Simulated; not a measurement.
# NaNiBe2F11, r2SCAN: a self-consistent calculation at fixed positions

Program: an electronic-structure code (development build), plane waves with its own PAW datasets. The cell is a known structure type with other elements put in, at an estimated volume. It was generated, and needn't be a real material.

## Input

Lengths are in Å, energies in eV and positions fractional. Keys for the starting density, mixing and convergence are left out.

```yaml
crystal:
  lattice:
    - [4.36066878, 3.2334445, 0.0]
    - [4.36066878, -3.2334445, 0.0]
    - [3.30213421, 0.0, -6.69900877]
  atoms:
    - { symbol: Na, position: [0.0, 0.0, 0.0] }
    - { symbol: Ni, position: [0.0, 0.0, 0.5] }
    - { symbol: Be, position: [0.50626, 0.50626, 0.76292] }
    - { symbol: Be, position: [0.49374, 0.49374, 0.23708] }
    - { symbol: F, position: [0.5, 0.5, 0.5] }
    - { symbol: F, position: [0.3281, 0.6719, 0.0] }
    - { symbol: F, position: [0.6719, 0.3281, 0.0] }
    - { symbol: F, position: [0.2454, 0.2454, 0.351] }
    - { symbol: F, position: [0.7546, 0.7546, 0.649] }
    - { symbol: F, position: [0.2671, 0.2671, 0.8907] }
    - { symbol: F, position: [0.7329, 0.7329, 0.1093] }
    - { symbol: F, position: [0.2215, 0.8121, 0.6846] }
    - { symbol: F, position: [0.1879, 0.7785, 0.3154] }
    - { symbol: F, position: [0.7785, 0.1879, 0.3154] }
    - { symbol: F, position: [0.8121, 0.2215, 0.6846] }
kpoints:
  mp_grid: { grid: [4, 4, 3], shift: [0.5, 0.5, 0.0] }
magnetization:
  spin_polarized: false
scf:
  occupations: { method: fermi_dirac }
  lower_state_search: "off"
hamiltonian:
  pseudopotentials: { kind: paw }
  xc: r2scan
basis:
  ecutwfc: 500
```

## Result

- Free energy: -16423.0315 eV per cell, -1094.8688 eV per atom (its zero depends on the PAW datasets)
- Energy extrapolated to zero smearing: -16422.8104 eV per cell
- Valence electrons: 108
- k-points at the start of the run: 16
- Spin: not polarised

Electrons near each atom are the smooth valence density's integral over a sphere (radii in Å: Na 1.40, Ni 1.38, Be 1.31, F 0.96). The spheres may overlap, only waves up to 11 Å⁻¹ are summed, and the values aren't ionic charges.

| Atom | Electrons |
|---|---|
| Na 1 | 8.63 |
| Ni 2 | 17.73 |
| Be 3 | 1.71 |
| Be 4 | 1.71 |
| F 5 | 6.57 |
| F 6 | 6.59 |
| F 7 | 6.59 |
| F 8 | 6.65 |
| F 9 | 6.65 |
| F 10 | 6.58 |
| F 11 | 6.58 |
| F 12 | 6.61 |
| F 13 | 6.61 |
| F 14 | 6.61 |
| F 15 | 6.61 |

Long-wave Fourier components of the smooth valence density, as its integral over the cell times exp(-iG·r), in electrons:

| h k l | d, Å | Re | Im |
|---|---|---|---|
| 0 0 1 | 6.699 | -9.58 | 0.00 |
| 0 1 0 | 4.984 | 15.2 | 0.00 |
| 1 0 0 | 4.984 | 15.2 | 0.00 |
| 0 1 1 | 4.680 | -13.1 | 0.00 |
| 1 0 1 | 4.680 | -13.1 | 0.00 |
| 1 1 1 | 4.307 | -10.4 | 0.00 |
| 1 1 0 | 3.911 | 40.6 | 0.00 |
| 0 1 -1 | 3.549 | -9.14 | 0.00 |
| 1 0 -1 | 3.549 | -9.14 | 0.00 |
| 1 1 2 | 3.390 | 17.9 | 0.00 |
| 0 0 2 | 3.349 | 20.5 | 0.00 |
| 0 1 2 | 3.234 | 26.8 | 0.00 |
| 1 0 2 | 3.234 | 26.8 | 0.00 |
| 1 -1 0 | 3.233 | 24.1 | 0.00 |

This state isn't known to be the ground state.
